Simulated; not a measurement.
# Se8Al4Li4, r2SCAN: a self-consistent calculation at fixed positions

Program: an electronic-structure code (development build), plane waves with its own PAW datasets. The cell is strained, with displaced atoms. It was generated, and needn't be a real material.

## Input

Lengths are in Å, energies in eV and positions fractional. Keys for the starting density, mixing and convergence are left out.

```yaml
crystal:
  lattice:
    - [6.889282, 0.06333, -0.299905]
    - [0.076724, 8.399195, -0.112508]
    - [-0.286753, -0.088795, 6.676572]
  atoms:
    - { symbol: Se, position: [0.081649, 0.129914, 0.600374] }
    - { symbol: Se, position: [0.920049, 0.918029, 0.161012] }
    - { symbol: Se, position: [0.426455, 0.627598, 0.156592] }
    - { symbol: Se, position: [0.561467, 0.405581, 0.636275] }
    - { symbol: Se, position: [0.39166, 0.092668, 0.175956] }
    - { symbol: Se, position: [0.58603, 0.852086, 0.636901] }
    - { symbol: Se, position: [0.08383, 0.654213, 0.631268] }
    - { symbol: Se, position: [0.899526, 0.384324, 0.078109] }
    - { symbol: Al, position: [0.08092, 0.112063, 0.995311] }
    - { symbol: Al, position: [0.916196, 0.854579, 0.500094] }
    - { symbol: Al, position: [0.44537, 0.6424, 0.486764] }
    - { symbol: Al, position: [0.554191, 0.353934, 0.016095] }
    - { symbol: Li, position: [0.079038, 0.618389, 0.024097] }
    - { symbol: Li, position: [0.963156, 0.354534, 0.49926] }
    - { symbol: Li, position: [0.415853, 0.113607, 0.481107] }
    - { symbol: Li, position: [0.579391, 0.904804, 0.057085] }
kpoints:
  mp_grid: { grid: [3, 2, 3], shift: [0.5, 0.0, 0.5] }
magnetization:
  spin_polarized: false
scf:
  occupations: { method: cold, width: 0.0131 }
  lower_state_search: "off"
hamiltonian:
  pseudopotentials: { kind: paw }
  xc: r2scan
basis:
  ecutwfc: 500
```

## Result

- Free energy: -46822.8840 eV per cell, -2926.4302 eV per atom (its zero depends on the PAW datasets)
- Energy extrapolated to zero smearing: -46822.8840 eV per cell
- Valence electrons: 152
- k-points at the start of the run: 10
- Spin: not polarised

Electrons near each atom are the smooth valence density's integral over a sphere (radii in Å: Se 1.40, Al 1.40, Li 1.40). The spheres may overlap, only waves up to 11 Å⁻¹ are summed, and the values aren't ionic charges.

| Atom | Electrons |
|---|---|
| Se 1 | 15.12 |
| Se 2 | 15.27 |
| Se 3 | 15.23 |
| Se 4 | 15.11 |
| Se 5 | 15.24 |
| Se 6 | 15.24 |
| Se 7 | 15.20 |
| Se 8 | 15.12 |
| Al 9 | 1.99 |
| Al 10 | 2.27 |
| Al 11 | 2.49 |
| Al 12 | 1.80 |
| Li 13 | 2.72 |
| Li 14 | 2.83 |
| Li 15 | 3.21 |
| Li 16 | 2.97 |

Long-wave Fourier components of the smooth valence density, as the integral over the cell of the density times exp(-iG·r), in electrons:

| h k l | d, Å | Re | Im |
|---|---|---|---|
| 0 1 0 | 8.396 | 3.20 | 4.86 |
| 1 0 0 | 6.869 | -0.49 | -2.21 |
| 0 0 1 | 6.656 | -5.95 | -4.86 |
| 1 1 0 | 5.361 | 3.82 | -9.62 |
| 0 1 -1 | 5.282 | -1.47 | 8.10 |
| 1 -1 0 | 5.274 | 5.23 | 2.12 |
| 0 1 1 | 5.152 | -4.67 | -13.3 |
| 1 0 -1 | 5.000 | 6.31 | 3.23 |
| 1 0 1 | 4.587 | -0.72 | 8.09 |
| 1 1 -1 | 4.356 | 1.65 | -2.59 |
| 1 -1 -1 | 4.238 | -11.0 | 2.83 |
| 0 2 0 | 4.198 | 8.71 | -1.78 |
| 1 -1 1 | 4.037 | -10.2 | 1.41 |
| 1 1 1 | 4.015 | -0.98 | -3.58 |

This state isn't known to be the ground state.
